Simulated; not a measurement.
# HgSnCu2S4, PBE: a self-consistent calculation at fixed positions

Program: an electronic-structure code (development build), plane waves with its own PAW datasets. The cell is disordered. It was generated, and needn't be a real material.

## Input

Lengths are in Å, energies in eV and positions fractional. Keys for the starting density, mixing and convergence are left out.

```yaml
crystal:
  lattice:
    - [5.66288, 0.002418, -0.140373]
    - [1.500058, 6.382454, -0.718839]
    - [0.672733, 0.385403, 5.18302]
  atoms:
    - { symbol: Hg, position: [0.53674, 0.022717, 0.020977] }
    - { symbol: Sn, position: [0.446799, 0.727887, 0.484759] }
    - { symbol: Cu, position: [0.74743, 0.154516, 0.497608] }
    - { symbol: Cu, position: [0.639796, 0.460861, 0.976616] }
    - { symbol: S, position: [0.137232, 0.336333, 0.2713] }
    - { symbol: S, position: [0.03262, 0.080194, 0.924878] }
    - { symbol: S, position: [0.975314, 0.710055, 0.078169] }
    - { symbol: S, position: [0.220472, 0.396954, 0.754213] }
kpoints:
  mp_grid: { grid: [4, 3, 4], shift: [0.5, 0.0, 0.0] }
magnetization:
  spin_polarized: false
scf:
  occupations: { method: fermi_dirac }
  lower_state_search: "off"
hamiltonian:
  pseudopotentials: { kind: paw }
  xc: pbe
basis:
  ecutwfc: 420
```

## Result

- Free energy: -36690.6548 eV per cell, -4586.3318 eV per atom (its zero depends on the PAW datasets)
- Energy extrapolated to zero smearing: -36690.5715 eV per cell
- Valence electrons: 96
- k-points at the start of the run: 24
- Spin: not polarised

Electrons near each atom are the smooth valence density's integral over a sphere (radii in Å: Hg 1.40, Sn 1.40, Cu 1.40, S 1.32). The spheres may overlap, only waves up to 11 Å⁻¹ are summed, and the values aren't ionic charges.

| Atom | Electrons |
|---|---|
| Hg 1 | 18.49 |
| Sn 2 | 11.90 |
| Cu 3 | 17.93 |
| Cu 4 | 17.98 |
| S 5 | 4.99 |
| S 6 | 5.02 |
| S 7 | 4.98 |
| S 8 | 5.00 |

Long-wave Fourier components of the smooth valence density, as its integral over the cell times exp(-iG·r), in electrons:

| h k l | d, Å | Re | Im |
|---|---|---|---|
| 0 1 0 | 6.415 | 5.37 | -14.4 |
| 1 0 0 | 5.480 | -25.7 | 22.5 |
| 0 0 1 | 5.210 | 12.9 | -1.07 |
| 1 1 0 | 4.747 | 11.3 | -0.52 |
| 0 1 -1 | 4.110 | -8.74 | 2.95 |
| 1 0 1 | 3.998 | -9.06 | 2.47 |
| 0 1 1 | 3.981 | -3.51 | -3.80 |
| 1 -1 0 | 3.757 | -17.1 | 8.97 |
| 1 1 1 | 3.638 | -15.2 | 1.72 |
| 1 0 -1 | 3.586 | -9.14 | 3.01 |
| 1 1 -1 | 3.393 | -16.5 | -9.46 |
| 0 2 0 | 3.207 | 10.6 | -11.5 |
| 1 -1 1 | 3.192 | 11.1 | -26.0 |
| 1 2 0 | 3.100 | -1.79 | 9.48 |

This state isn't known to be the ground state.
